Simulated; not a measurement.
# Br, PBE: a self-consistent calculation at fixed positions

Program: an electronic-structure code (development build), plane waves with its own PAW datasets. The system is an isolated atom, molecule or cluster in a periodic box.

## Input

Lengths are in Å, energies in eV and positions fractional. Keys for the starting density, mixing and convergence are left out.

```yaml
crystal:
  lattice:
    - [9.18835, 0.0, 0.0]
    - [0.0, 6.832943, 0.0]
    - [0.0, 0.0, 9.466827]
  atoms:
    - { symbol: Br, position: [0.194809, 0.008463, 0.164739] }
kpoints:
  mp_grid: { grid: [1, 1, 1], shift: [0.0, 0.0, 0.0] }
magnetization:
  spin_polarized: false
scf:
  occupations: { method: fermi_dirac }
  lower_state_search: "off"
hamiltonian:
  pseudopotentials: { kind: paw }
  xc: pbe
basis:
  ecutwfc: 420
```

## Result

- Free energy: -2781.8144 eV per cell, -2781.8144 eV per atom (its zero depends on the PAW datasets)
- Energy extrapolated to zero smearing: -2781.6792 eV per cell
- Valence electrons: 7
- k-points at the start of the run: 1
- Spin: not polarised

Electrons near each atom are the smooth valence density's integral over a sphere (radii in Å: Br 1.40). The spheres may overlap, only waves up to 11 Å⁻¹ are summed, and the values aren't ionic charges.

| Atom | Electrons |
|---|---|
| Br 1 | 5.71 |

Long-wave Fourier components of the smooth valence density, as its integral over the cell times exp(-iG·r), in electrons:

| h k l | d, Å | Re | Im |
|---|---|---|---|
| 0 0 1 | 9.467 | 3.25 | -5.47 |
| 1 0 0 | 9.188 | 2.15 | -5.95 |
| 0 1 0 | 6.833 | 5.83 | -0.31 |
| 1 0 1 | 6.593 | -3.66 | -4.45 |
| 1 0 -1 | 6.593 | 5.65 | -1.08 |
| 0 1 1 | 5.540 | 2.47 | -4.71 |
| 0 1 -1 | 5.540 | 2.95 | 4.42 |
| 1 1 0 | 5.483 | 1.53 | -5.06 |
| 1 -1 0 | 5.483 | 2.06 | -4.87 |
| 1 1 1 | 4.745 | -3.25 | -3.55 |
| 1 1 -1 | 4.745 | 4.68 | -1.16 |
| 1 -1 1 | 4.745 | -2.86 | -3.88 |
| 1 -1 -1 | 4.745 | 4.77 | -0.65 |
| 0 0 2 | 4.733 | -2.30 | -4.22 |

This state isn't known to be the ground state.
